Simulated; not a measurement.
# TbO4BrBi2, r2SCAN: a self-consistent calculation at fixed positions

Program: an electronic-structure code (development build), plane waves with its own PAW datasets. The cell is a slab in vacuum. It was generated, and needn't be a real material.

## Input

Lengths are in Å, energies in eV and positions fractional. Keys for the starting density, mixing and convergence are left out.

```yaml
crystal:
  lattice:
    - [3.988319, 0.0, 0.0]
    - [-0.298333, 9.034424, 0.0]
    - [0.0, 0.0, 13.511811]
  atoms:
    - { symbol: Tb, position: [0.884703, 0.999989, 0.202574] }
    - { symbol: O, position: [0.040942, 0.845832, 0.066154] }
    - { symbol: O, position: [0.397425, 0.821849, 0.210645] }
    - { symbol: O, position: [0.058451, 0.149325, 0.064815] }
    - { symbol: O, position: [0.462881, 0.162076, 0.214532] }
    - { symbol: Br, position: [0.934938, 0.468858, 0.19712] }
    - { symbol: Bi, position: [0.448664, 0.748668, 0.051323] }
    - { symbol: Bi, position: [0.486265, 0.283759, 0.066156] }
kpoints:
  mp_grid: { grid: [5, 2, 1], shift: [0.5, 0.0, 0.0] }
magnetization:
  spin_polarized: true
scf:
  occupations: { method: fermi_dirac }
hamiltonian:
  pseudopotentials: { kind: paw }
  xc: r2scan
basis:
  ecutwfc: 500
```

## Result

- Free energy: -39846.0226 eV per cell, -4980.7528 eV per atom (its zero depends on the PAW datasets)
- Energy extrapolated to zero smearing: -39846.0096 eV per cell
- Valence electrons: 80
- k-points at the start of the run: 6
- Spin: collinear
- Total spin moment of the cell: about 6.0 μB

Electrons near each atom are the smooth valence density's integral over a sphere (radii in Å: Tb 1.40, O 0.95, Br 1.40, Bi 1.40). The spheres may overlap, only waves up to 11 Å⁻¹ are summed, and the values aren't ionic charges. The spin moments are the program's own, from other spheres that don't overlap.

| Atom | Electrons | Spin moment, μB |
|---|---|---|
| Tb 1 | 16.56 | 5.89 |
| O 2 | 5.76 | 0.00 |
| O 3 | 5.54 | 0.01 |
| O 4 | 5.64 | 0.00 |
| O 5 | 5.58 | 0.01 |
| Br 6 | 6.01 | 0.00 |
| Bi 7 | 12.92 | 0.00 |
| Bi 8 | 12.66 | 0.00 |

Long-wave Fourier components of the smooth valence density, as its integral over the cell times exp(-iG·r), in electrons:

| h k l | d, Å | Re | Im |
|---|---|---|---|
| 0 0 1 | 13.512 | 48.0 | -50.8 |
| 0 1 0 | 9.034 | 20.7 | -0.62 |
| 0 1 1 | 7.510 | 6.24 | -16.8 |
| 0 1 -1 | 7.510 | 9.88 | 17.9 |
| 0 0 2 | 6.756 | -2.27 | -44.0 |
| 0 1 2 | 5.410 | -12.4 | -8.59 |
| 0 1 -2 | 5.410 | -9.18 | 13.2 |
| 0 2 0 | 4.517 | -11.1 | 5.26 |
| 0 0 3 | 4.504 | -9.32 | -9.15 |
| 0 2 1 | 4.284 | -14.7 | 0.82 |
| 0 2 -1 | 4.284 | -20.1 | 7.43 |
| 0 1 3 | 4.031 | -9.79 | 9.44 |
| 0 1 -3 | 4.031 | -8.86 | -3.91 |
| 1 0 0 | 3.986 | -4.49 | -0.74 |

This state isn't known to be the ground state. An open f shell has many self-consistent states, and a run often ends in a higher one.
